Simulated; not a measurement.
# Pd3LuB, PBEsol: a self-consistent calculation at fixed positions

Program: an electronic-structure code (development build), plane waves with its own PAW datasets. The cell is strained, with displaced atoms. It was generated, and needn't be a real material.

## Input

Lengths are in Å, energies in eV and positions fractional. Keys for the starting density, mixing and convergence are left out.

```yaml
crystal:
  lattice:
    - [4.21325, -0.017347, 0.025485]
    - [-0.017347, 4.137092, -0.038143]
    - [0.025485, -0.038143, 4.151505]
  atoms:
    - { symbol: Pd, position: [0.028603, 0.484339, 0.491866] }
    - { symbol: Pd, position: [0.465284, 0.00903, 0.488335] }
    - { symbol: Pd, position: [0.527182, 0.479756, 0.007564] }
    - { symbol: Lu, position: [0.011544, 0.974982, 0.996519] }
    - { symbol: B, position: [0.475511, 0.50999, 0.477257] }
kpoints:
  mp_grid: { grid: [4, 4, 4], shift: [0.5, 0.5, 0.0] }
magnetization:
  spin_polarized: false
scf:
  occupations: { method: gaussian, width: 0.0121 }
  lower_state_search: "off"
hamiltonian:
  pseudopotentials: { kind: paw }
  xc: pbesol
basis:
  ecutwfc: 420
```

## Result

- Free energy: -35486.6740 eV per cell, -7097.3348 eV per atom (its zero depends on the PAW datasets)
- Energy extrapolated to zero smearing: -35486.6738 eV per cell
- Valence electrons: 82
- k-points at the start of the run: 32
- Spin: not polarised

Electrons near each atom are the smooth valence density's integral over a sphere (radii in Å: Pd 1.40, Lu 1.40, B 1.15). The spheres may overlap, only waves up to 11 Å⁻¹ are summed, and the values aren't ionic charges.

| Atom | Electrons |
|---|---|
| Pd 1 | 17.70 |
| Pd 2 | 17.68 |
| Pd 3 | 17.65 |
| Lu 4 | 22.93 |
| B 5 | 3.57 |

Long-wave Fourier components of the smooth valence density, as its integral over the cell times exp(-iG·r), in electrons:

| h k l | d, Å | Re | Im |
|---|---|---|---|
| 1 0 0 | 4.213 | 4.15 | -5.01 |
| 0 0 1 | 4.151 | 3.92 | -2.30 |
| 0 1 0 | 4.136 | 3.80 | -0.73 |
| 1 0 1 | 2.975 | 6.62 | 6.91 |
| 1 -1 0 | 2.964 | 6.71 | -6.93 |
| 0 1 -1 | 2.957 | 6.88 | 2.03 |
| 1 1 0 | 2.940 | 6.92 | 0.14 |
| 1 0 -1 | 2.939 | 6.98 | 4.13 |
| 0 1 1 | 2.904 | 6.38 | 3.70 |
| 1 -1 1 | 2.437 | 40.9 | -5.58 |
| 1 1 -1 | 2.404 | 41.9 | 0.58 |
| 1 1 1 | 2.394 | 41.5 | 2.33 |
| 1 -1 -1 | 2.388 | 40.3 | -7.18 |
| 2 0 0 | 2.107 | 35.7 | -3.82 |

This state isn't known to be the ground state.
